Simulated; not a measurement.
# Si4Ta4La2, a composed functional: a self-consistent calculation at fixed positions

Program: an electronic-structure code (development build), plane waves with its own PAW datasets. The cell is a known structure type with other elements put in, then strained and with its atoms displaced. It was generated, and needn't be a real material.

## Input

Lengths are in Å, energies in eV and positions fractional. Keys for the starting density, mixing and convergence are left out.

```yaml
crystal:
  lattice:
    - [0.010129, 4.164176, 0.007752]
    - [4.287015, 0.01035, 9.3e-05]
    - [2.148341, 2.067591, -10.622481]
  atoms:
    - { symbol: Si, position: [0.586533, 0.381309, 0.296329] }
    - { symbol: Si, position: [0.373622, 0.659247, 0.713626] }
    - { symbol: Ta, position: [0.973158, 0.718271, 0.559172] }
    - { symbol: Ta, position: [0.05844, 0.287771, 0.425763] }
    - { symbol: Ta, position: [0.480866, 0.216478, 0.576886] }
    - { symbol: Ta, position: [0.533351, 0.738362, 0.411795] }
    - { symbol: La, position: [0.112569, 0.933595, 0.173425] }
    - { symbol: La, position: [0.812444, 0.114027, 0.8326] }
    - { symbol: Si, position: [0.717167, 0.49204, 0.049019] }
    - { symbol: Si, position: [0.255271, 0.528522, 0.945262] }
kpoints:
  mp_grid: { grid: [5, 4, 2], shift: [0.5, 0.0, 0.5] }
magnetization:
  spin_polarized: false
scf:
  occupations: { method: fermi_dirac, width: 0.0506 }
  lower_state_search: "off"
hamiltonian:
  pseudopotentials: { kind: paw }
  xc:
    exchange: { pbe: { weight: 1.0, kappa: 1.281, mu: 0.1548 } }
    correlation: { pbe: { weight: 1.0, beta: 0.0405 } }
basis:
  ecutwfc: 420
```

## Result

- Free energy: -54370.2761 eV per cell, -5437.0276 eV per atom (its zero depends on the PAW datasets)
- Energy extrapolated to zero smearing: -54370.2380 eV per cell
- Valence electrons: 90
- k-points at the start of the run: 20
- Spin: not polarised

Electrons near each atom are the smooth valence density's integral over a sphere (radii in Å: Si 1.40, Ta 1.40, La 1.40). The spheres may overlap, only waves up to 11 Å⁻¹ are summed, and the values aren't ionic charges.

| Atom | Electrons |
|---|---|
| Si 1 | 4.16 |
| Si 2 | 3.70 |
| Ta 3 | 11.77 |
| Ta 4 | 11.93 |
| Ta 5 | 11.67 |
| Ta 6 | 11.97 |
| La 7 | 8.29 |
| La 8 | 8.28 |
| Si 9 | 3.48 |
| Si 10 | 3.53 |

Long-wave Fourier components of the smooth valence density, as its integral over the cell times exp(-iG·r), in electrons:

| h k l | d, Å | Re | Im |
|---|---|---|---|
| 0 0 1 | 10.626 | -29.0 | -1.83 |
| 0 0 2 | 5.313 | 15.5 | 2.87 |
| 0 1 0 | 4.202 | 0.88 | -0.71 |
| 0 1 1 | 4.202 | 8.58 | 0.02 |
| 1 0 0 | 4.089 | 2.90 | 0.32 |
| 1 0 1 | 4.084 | -1.88 | 0.08 |
| 0 1 -1 | 3.668 | 0.11 | -1.61 |
| 0 1 2 | 3.668 | -3.43 | -2.76 |
| 1 0 -1 | 3.596 | 7.43 | 3.16 |
| 1 0 2 | 3.584 | -4.09 | -2.17 |
| 0 0 3 | 3.542 | -11.2 | -0.32 |
| 0 1 -2 | 3.018 | -8.13 | 3.20 |
| 0 1 3 | 3.018 | -6.70 | 3.38 |
| 1 1 1 | 2.994 | -2.25 | -0.45 |

This state isn't known to be the ground state.
